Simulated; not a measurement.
# Pd3LuB, PBE: a self-consistent calculation at fixed positions

Program: an electronic-structure code (development build), plane waves with its own PAW datasets. The cell is strained, with displaced atoms. It was generated, and needn't be a real material.

## Input

Lengths are in Å, energies in eV and positions fractional. Keys for the starting density, mixing and convergence are left out.

```yaml
crystal:
  lattice:
    - [3.932479, 0.017958, -0.036336]
    - [0.017958, 4.174125, 0.04182]
    - [-0.036336, 0.04182, 4.012198]
  atoms:
    - { symbol: Pd, position: [0.029755, 0.478823, 0.504605] }
    - { symbol: Pd, position: [0.527662, 0.021524, 0.525149] }
    - { symbol: Pd, position: [0.512872, 0.507733, 0.023686] }
    - { symbol: Lu, position: [0.001173, 0.034302, 0.981576] }
    - { symbol: B, position: [0.50425, 0.508333, 0.513457] }
kpoints:
  mp_grid: { grid: [5, 4, 5], shift: [0.5, 0.0, 0.5] }
magnetization:
  spin_polarized: false
scf:
  occupations: { method: fermi_dirac }
  lower_state_search: "off"
hamiltonian:
  pseudopotentials: { kind: paw }
  xc: pbe
basis:
  ecutwfc: 420
```

## Result

- Free energy: -35808.1270 eV per cell, -7161.6254 eV per atom (its zero depends on the PAW datasets)
- Energy extrapolated to zero smearing: -35808.0805 eV per cell
- Valence electrons: 82
- k-points at the start of the run: 51
- Spin: not polarised

Electrons near each atom are the smooth valence density's integral over a sphere (radii in Å: Pd 1.40, Lu 1.40, B 1.15). The spheres may overlap, only waves up to 11 Å⁻¹ are summed, and the values aren't ionic charges.

| Atom | Electrons |
|---|---|
| Pd 1 | 18.00 |
| Pd 2 | 17.84 |
| Pd 3 | 17.89 |
| Lu 4 | 23.14 |
| B 5 | 3.85 |

Long-wave Fourier components of the smooth valence density, as its integral over the cell times exp(-iG·r), in electrons:

| h k l | d, Å | Re | Im |
|---|---|---|---|
| 0 1 0 | 4.173 | 3.45 | -7.34 |
| 0 0 1 | 4.011 | 3.81 | 3.00 |
| 1 0 0 | 3.932 | 3.92 | 0.84 |
| 0 1 1 | 2.922 | 7.37 | 4.88 |
| 1 1 0 | 2.875 | 6.81 | -1.21 |
| 0 1 -1 | 2.863 | 5.74 | -4.99 |
| 1 -1 0 | 2.849 | 6.95 | 7.11 |
| 1 0 -1 | 2.834 | 6.77 | -1.13 |
| 1 0 1 | 2.782 | 6.52 | 2.94 |
| 1 -1 -1 | 2.353 | 40.6 | 0.77 |
| 1 1 1 | 2.337 | 39.4 | -8.80 |
| 1 1 -1 | 2.336 | 39.9 | -6.23 |
| 1 -1 1 | 2.293 | 38.5 | -1.84 |
| 0 2 0 | 2.087 | 35.4 | -6.33 |

This state isn't known to be the ground state.
